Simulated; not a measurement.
# Ag2CdZn, a composed functional: a self-consistent calculation at fixed positions

Program: an electronic-structure code (development build), plane waves with its own PAW datasets. The cell is a known structure type with other elements put in, then strained and with its atoms displaced. It was generated, and needn't be a real material.

## Input

Lengths are in Å, energies in eV and positions fractional. Keys for the starting density, mixing and convergence are left out.

```yaml
crystal:
  lattice:
    - [0.00696, 3.233259, 3.286139]
    - [3.295699, 0.014818, 3.278281]
    - [3.264845, 3.194547, 0.045672]
  atoms:
    - { symbol: Ag, position: [0.265982, 0.286067, 0.20843] }
    - { symbol: Ag, position: [0.797737, 0.719249, 0.77329] }
    - { symbol: Cd, position: [0.98433, 0.027384, 0.038391] }
    - { symbol: Zn, position: [0.509127, 0.56748, 0.46759] }
kpoints:
  mp_grid: { grid: [5, 5, 5], shift: [0.5, 0.0, 0.5] }
magnetization:
  spin_polarized: false
scf:
  occupations: { method: fermi_dirac }
  lower_state_search: "off"
hamiltonian:
  pseudopotentials: { kind: paw }
  xc: { exchange: r2scan, correlation: pbe }
basis:
  ecutwfc: 500
```

## Result

- Free energy: -26799.9600 eV per cell, -6699.9900 eV per atom (its zero depends on the PAW datasets)
- Energy extrapolated to zero smearing: -26799.9414 eV per cell
- Valence electrons: 70
- k-points at the start of the run: 63
- Spin: not polarised

Electrons near each atom are the smooth valence density's integral over a sphere (radii in Å: Ag 1.40, Cd 1.40, Zn 1.40). The spheres may overlap, only waves up to 11 Å⁻¹ are summed, and the values aren't ionic charges.

| Atom | Electrons |
|---|---|
| Ag 1 | 18.18 |
| Ag 2 | 18.20 |
| Cd 3 | 18.88 |
| Zn 4 | 11.18 |

Long-wave Fourier components of the smooth valence density, as its integral over the cell times exp(-iG·r), in electrons:

| h k l | d, Å | Re | Im |
|---|---|---|---|
| 1 1 1 | 3.775 | 2.83 | -1.73 |
| 1 0 0 | 3.765 | 8.68 | 1.47 |
| 0 1 0 | 3.752 | 0.45 | 1.35 |
| 0 0 1 | 3.705 | 11.4 | -5.19 |
| 0 1 1 | 3.277 | -5.17 | -8.78 |
| 1 1 0 | 3.259 | -4.01 | 0.59 |
| 1 0 1 | 3.206 | -2.46 | 2.88 |
| 1 2 1 | 2.324 | 34.7 | -13.2 |
| 2 1 1 | 2.305 | 35.5 | -11.5 |
| 1 -1 0 | 2.300 | 35.6 | 1.98 |
| 1 0 -1 | 2.297 | 36.1 | -3.26 |
| 1 1 2 | 2.283 | 34.8 | -8.08 |
| 0 1 -1 | 2.267 | 34.1 | -4.72 |
| 0 2 1 | 1.978 | 6.06 | -1.14 |

This state isn't known to be the ground state.
